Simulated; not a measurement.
# Tm2Ge4, PBE: a self-consistent calculation at fixed positions

Program: an electronic-structure code (development build), plane waves with its own PAW datasets. The cell matches entry 4001134 of the Crystallography Open Database, at 0.977 times its volume per atom.

## Input

Lengths are in Å, energies in eV and positions fractional. Keys for the starting density, mixing and convergence are left out.

```yaml
crystal:
  lattice:
    - [3.965624, 0.0, 0.0]
    - [1.982812, -7.797803, 0.0]
    - [0.0, 0.0, -3.830096]
  atoms:
    - { symbol: Tm, position: [0.10358, 0.79284, 0.75] }
    - { symbol: Tm, position: [0.89642, 0.20716, 0.25] }
    - { symbol: Ge, position: [0.7473, 0.5054, 0.75] }
    - { symbol: Ge, position: [0.2527, 0.4946, 0.25] }
    - { symbol: Ge, position: [0.44727, 0.10546, 0.75] }
    - { symbol: Ge, position: [0.55273, 0.89454, 0.25] }
kpoints:
  mp_grid: { grid: [5, 3, 5], shift: [0.5, 0.0, 0.0] }
magnetization:
  spin_polarized: false
scf:
  occupations: { method: fermi_dirac }
  lower_state_search: "off"
hamiltonian:
  pseudopotentials: { kind: paw }
  xc: pbe
basis:
  ecutwfc: 420
```

## Result

- Free energy: -43005.3362 eV per cell, -7167.5560 eV per atom (its zero depends on the PAW datasets)
- Energy extrapolated to zero smearing: -43004.9823 eV per cell
- Valence electrons: 102
- k-points at the start of the run: 24
- Spin: not polarised

Electrons near each atom are the smooth valence density's integral over a sphere (radii in Å: Tm 1.40, Ge 1.40). The spheres may overlap, only waves up to 11 Å⁻¹ are summed, and the values aren't ionic charges.

| Atom | Electrons |
|---|---|
| Tm 1 | 21.03 |
| Tm 2 | 21.03 |
| Ge 3 | 12.93 |
| Ge 4 | 12.93 |
| Ge 5 | 13.20 |
| Ge 6 | 13.20 |

Long-wave Fourier components of the smooth valence density, as its integral over the cell times exp(-iG·r), in electrons:

| h k l | d, Å | Re | Im |
|---|---|---|---|
| 0 1 0 | 7.798 | 5.90 | 0.00 |
| 0 2 0 | 3.899 | -3.62 | 0.00 |
| 1 0 0 | 3.843 | 7.31 | 0.00 |
| 1 1 0 | 3.843 | 7.31 | 0.00 |
| 0 1 1 | 3.438 | -20.5 | 0.00 |
| 0 1 -1 | 3.438 | 20.5 | 0.00 |
| 1 2 0 | 3.153 | -21.9 | 0.00 |
| 1 -1 0 | 3.153 | -21.9 | 0.00 |
| 0 2 1 | 2.732 | 3.81 | 0.00 |
| 0 2 -1 | 2.732 | -3.81 | 0.00 |
| 1 0 1 | 2.713 | 5.64 | 0.00 |
| 1 0 -1 | 2.713 | -5.64 | 0.00 |
| 1 1 1 | 2.713 | -5.64 | 0.00 |
| 1 1 -1 | 2.713 | 5.64 | 0.00 |

This state isn't known to be the ground state.
